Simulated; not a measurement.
# Np2Ir4, r2SCAN: a self-consistent calculation at fixed positions

Program: an electronic-structure code (development build), plane waves with its own PAW datasets. The cell matches entry 1537626 of the Crystallography Open Database, at 1.048 times its volume per atom.

## Input

Lengths are in Å, energies in eV and positions fractional. Keys for the starting density, mixing and convergence are left out.

```yaml
crystal:
  lattice:
    - [0.0, 3.81428053, 3.81428053]
    - [3.81428053, 0.0, 3.81428053]
    - [3.81428053, 3.81428053, 0.0]
  atoms:
    - { symbol: Np, position: [0.0, 0.0, 0.0] }
    - { symbol: Np, position: [0.25, 0.25, 0.25] }
    - { symbol: Ir, position: [0.625, 0.625, 0.625] }
    - { symbol: Ir, position: [0.125, 0.625, 0.625] }
    - { symbol: Ir, position: [0.625, 0.625, 0.125] }
    - { symbol: Ir, position: [0.625, 0.125, 0.625] }
kpoints:
  mp_grid: { grid: [4, 4, 4], shift: [0.0, 0.0, 0.0] }
magnetization:
  spin_polarized: true
scf:
  occupations: { method: fermi_dirac }
hamiltonian:
  pseudopotentials: { kind: paw }
  xc: r2scan
basis:
  ecutwfc: 500
```

## Result

- Free energy: -76943.5732 eV per cell, -12823.9289 eV per atom (its zero depends on the PAW datasets)
- Energy extrapolated to zero smearing: -76943.4883 eV per cell
- Valence electrons: 98
- k-points at the start of the run: 36 (the crystal's symmetry wasn't imposed)
- Spin: collinear
- Total spin moment of the cell: about 7.2 μB

Electrons near each atom are the smooth valence density's integral over a sphere (radii in Å: Np 1.40, Ir 1.40). The spheres may overlap, only waves up to 11 Å⁻¹ are summed, and the values aren't ionic charges. The spin moments are the program's own, from other spheres that don't overlap.

| Atom | Electrons | Spin moment, μB |
|---|---|---|
| Np 1 | 12.13 | 3.65 |
| Np 2 | 12.13 | 3.65 |
| Ir 3 | 16.15 | -0.21 |
| Ir 4 | 16.15 | -0.21 |
| Ir 5 | 16.15 | -0.21 |
| Ir 6 | 16.15 | -0.21 |

Long-wave Fourier components of the smooth valence density, as the integral over the cell of the density times exp(-iG·r), in electrons:

| h k l | d, Å | Re | Im |
|---|---|---|---|
| 0 0 1 | 4.404 | -8.72 | 8.72 |
| 0 1 0 | 4.404 | -8.72 | 8.72 |
| 1 0 0 | 4.404 | -8.72 | 8.72 |
| 1 1 1 | 4.404 | -8.72 | -8.72 |
| 1 1 2 | 2.697 | 10.9 | 0.00 |
| 1 -1 0 | 2.697 | 10.9 | 0.00 |
| 0 1 -1 | 2.697 | 10.9 | 0.00 |
| 1 0 -1 | 2.697 | 10.9 | 0.00 |
| 1 2 1 | 2.697 | 10.9 | 0.00 |
| 2 1 1 | 2.697 | 10.9 | 0.00 |
| 0 2 1 | 2.300 | 14.3 | 14.3 |
| 1 2 2 | 2.300 | 14.3 | -14.3 |
| 1 -1 1 | 2.300 | 14.3 | -14.3 |
| 1 -1 -1 | 2.300 | 14.3 | 14.3 |

This state isn't known to be the ground state. An open f shell has many self-consistent states, and a run often ends in a higher one.
